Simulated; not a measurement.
# Mg2Sb2Ba, PBE: a self-consistent calculation at fixed positions

Program: an electronic-structure code (development build), plane waves with its own PAW datasets. The cell is strained, with displaced atoms. It was generated, and needn't be a real material.

## Input

Lengths are in Å, energies in eV and positions fractional. Keys for the starting density, mixing and convergence are left out.

```yaml
crystal:
  lattice:
    - [2.294336, 3.942075, -0.05483]
    - [-2.336834, 3.966611, -0.02142]
    - [-0.056734, -0.074756, 7.887744]
  atoms:
    - { symbol: Mg, position: [0.33717, 0.333387, 0.627414] }
    - { symbol: Mg, position: [0.704931, 0.654725, 0.339362] }
    - { symbol: Sb, position: [0.259133, 0.27347, 0.243088] }
    - { symbol: Sb, position: [0.610228, 0.653208, 0.714111] }
    - { symbol: Ba, position: [0.953952, 0.092333, 0.000901] }
kpoints:
  mp_grid: { grid: [5, 5, 3], shift: [0.0, 0.5, 0.5] }
magnetization:
  spin_polarized: false
scf:
  occupations: { method: gaussian, width: 0.165 }
  lower_state_search: "off"
hamiltonian:
  pseudopotentials: { kind: paw }
  xc: pbe
basis:
  ecutwfc: 420
```

## Result

- Free energy: -22767.1188 eV per cell, -4553.4238 eV per atom (its zero depends on the PAW datasets)
- Energy extrapolated to zero smearing: -22767.1188 eV per cell
- Valence electrons: 60
- k-points at the start of the run: 38
- Spin: not polarised

Electrons near each atom are the smooth valence density's integral over a sphere (radii in Å: Mg 1.40, Sb 1.40, Ba 1.40). The spheres may overlap, only waves up to 11 Å⁻¹ are summed, and the values aren't ionic charges.

| Atom | Electrons |
|---|---|
| Mg 1 | 9.04 |
| Mg 2 | 9.09 |
| Sb 3 | 13.49 |
| Sb 4 | 13.35 |
| Ba 5 | 7.52 |

Long-wave Fourier components of the smooth valence density, as its integral over the cell times exp(-iG·r), in electrons:

| h k l | d, Å | Re | Im |
|---|---|---|---|
| 0 0 1 | 7.886 | -5.61 | -1.54 |
| 0 1 0 | 4.015 | -12.0 | -5.10 |
| 1 0 0 | 3.977 | -10.4 | -1.66 |
| 1 1 0 | 3.954 | -15.4 | -9.33 |
| 0 0 2 | 3.943 | -19.2 | -6.54 |
| 1 0 -1 | 3.583 | 15.8 | 8.25 |
| 0 1 1 | 3.582 | 1.65 | -6.91 |
| 0 1 -1 | 3.574 | 18.3 | -0.24 |
| 1 1 -1 | 3.562 | 6.92 | -11.1 |
| 1 0 1 | 3.520 | 4.17 | -8.07 |
| 1 1 1 | 3.507 | 11.1 | 10.1 |
| 1 0 -2 | 2.832 | 20.5 | -2.95 |
| 1 1 -2 | 2.819 | 6.49 | 6.79 |
| 0 1 2 | 2.817 | 1.09 | 0.30 |

This state isn't known to be the ground state.
